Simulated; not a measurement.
# Na8F6Fe2, a composed functional: a self-consistent calculation at fixed positions

Program: an electronic-structure code (development build), plane waves with its own PAW datasets. The cell is a known structure type with other elements put in, at an estimated volume. It was generated, and needn't be a real material.

## Input

Lengths are in Å, energies in eV and positions fractional. Keys for the starting density, mixing and convergence are left out.

```yaml
crystal:
  lattice:
    - [0.0, 5.884957, 0.0]
    - [5.544702, -2.942479, 0.0]
    - [3.382334, 0.0, -7.596853]
  atoms:
    - { symbol: Na, position: [0.868, 0.4144, 0.369] }
    - { symbol: Na, position: [0.5464, 0.4144, 0.869] }
    - { symbol: F, position: [0.6358, 0.2936, 0.157] }
    - { symbol: F, position: [0.6578, 0.2936, 0.657] }
    - { symbol: Na, position: [0.2747, 0.2254, 0.555] }
    - { symbol: Na, position: [0.9507, 0.2254, 0.055] }
    - { symbol: Na, position: [0.0941, 0.6124, 0.649] }
    - { symbol: Na, position: [0.5183, 0.6124, 0.149] }
    - { symbol: F, position: [0.2209, 0.6318, 0.891] }
    - { symbol: F, position: [0.4109, 0.6318, 0.391] }
    - { symbol: Na, position: [0.7266, 0.7712, 0.468] }
    - { symbol: Na, position: [0.0446, 0.7712, 0.968] }
    - { symbol: F, position: [0.8831, 0.8782, 0.704] }
    - { symbol: F, position: [0.9951, 0.8782, 0.204] }
    - { symbol: Fe, position: [0.6249, 0.957, 0.7559] }
    - { symbol: Fe, position: [0.3321, 0.957, 0.2559] }
kpoints:
  mp_grid: { grid: [4, 4, 3], shift: [0.0, 0.0, 0.0] }
magnetization:
  spin_polarized: false
scf:
  occupations: { method: tetrahedron }
  lower_state_search: "off"
hamiltonian:
  pseudopotentials: { kind: paw }
  xc: { exchange: { rpw86: 0.57, pbe: 0.43 }, correlation: pbe }
basis:
  ecutwfc: 420
```

## Result

- Free energy: -25796.1842 eV per cell, -1612.2615 eV per atom (its zero depends on the PAW datasets)
- Valence electrons: 146
- k-points at the start of the run: 17
- Spin: not polarised

Electrons near each atom are the smooth valence density's integral over a sphere (radii in Å: Na 1.40, F 0.96, Fe 1.40). The spheres may overlap, only waves up to 11 Å⁻¹ are summed, and the values aren't ionic charges.

| Atom | Electrons |
|---|---|
| Na 1 | 8.34 |
| Na 2 | 8.34 |
| F 3 | 6.74 |
| F 4 | 6.74 |
| Na 5 | 8.46 |
| Na 6 | 8.46 |
| Na 7 | 8.40 |
| Na 8 | 8.40 |
| F 9 | 6.75 |
| F 10 | 6.75 |
| Na 11 | 8.73 |
| Na 12 | 8.73 |
| F 13 | 6.74 |
| F 14 | 6.74 |
| Fe 15 | 15.79 |
| Fe 16 | 15.79 |

Long-wave Fourier components of the smooth valence density, as its integral over the cell times exp(-iG·r), in electrons:

| h k l | d, Å | Re | Im |
|---|---|---|---|
| 1 0 0 | 5.089 | -8.68 | 7.30 |
| 1 -1 0 | 5.089 | -8.68 | -7.30 |
| 0 1 0 | 5.065 | 3.56 | 15.9 |
| 1 0 1 | 4.694 | -7.74 | -1.12 |
| 1 -1 -1 | 4.694 | 7.74 | -1.12 |
| 0 1 2 | 3.892 | -38.5 | -18.0 |
| 1 -1 1 | 3.877 | -15.9 | -3.28 |
| 1 0 -1 | 3.877 | 15.9 | -3.28 |
| 0 0 2 | 3.798 | -18.6 | -6.75 |
| 1 0 2 | 3.394 | 22.5 | -11.6 |
| 1 -1 -2 | 3.394 | 22.5 | 11.6 |
| 1 -2 -1 | 3.128 | 13.8 | -7.98 |
| 1 1 1 | 3.128 | -13.8 | -7.98 |
| 2 -1 0 | 2.942 | -11.9 | 0.00 |

This state isn't known to be the ground state.
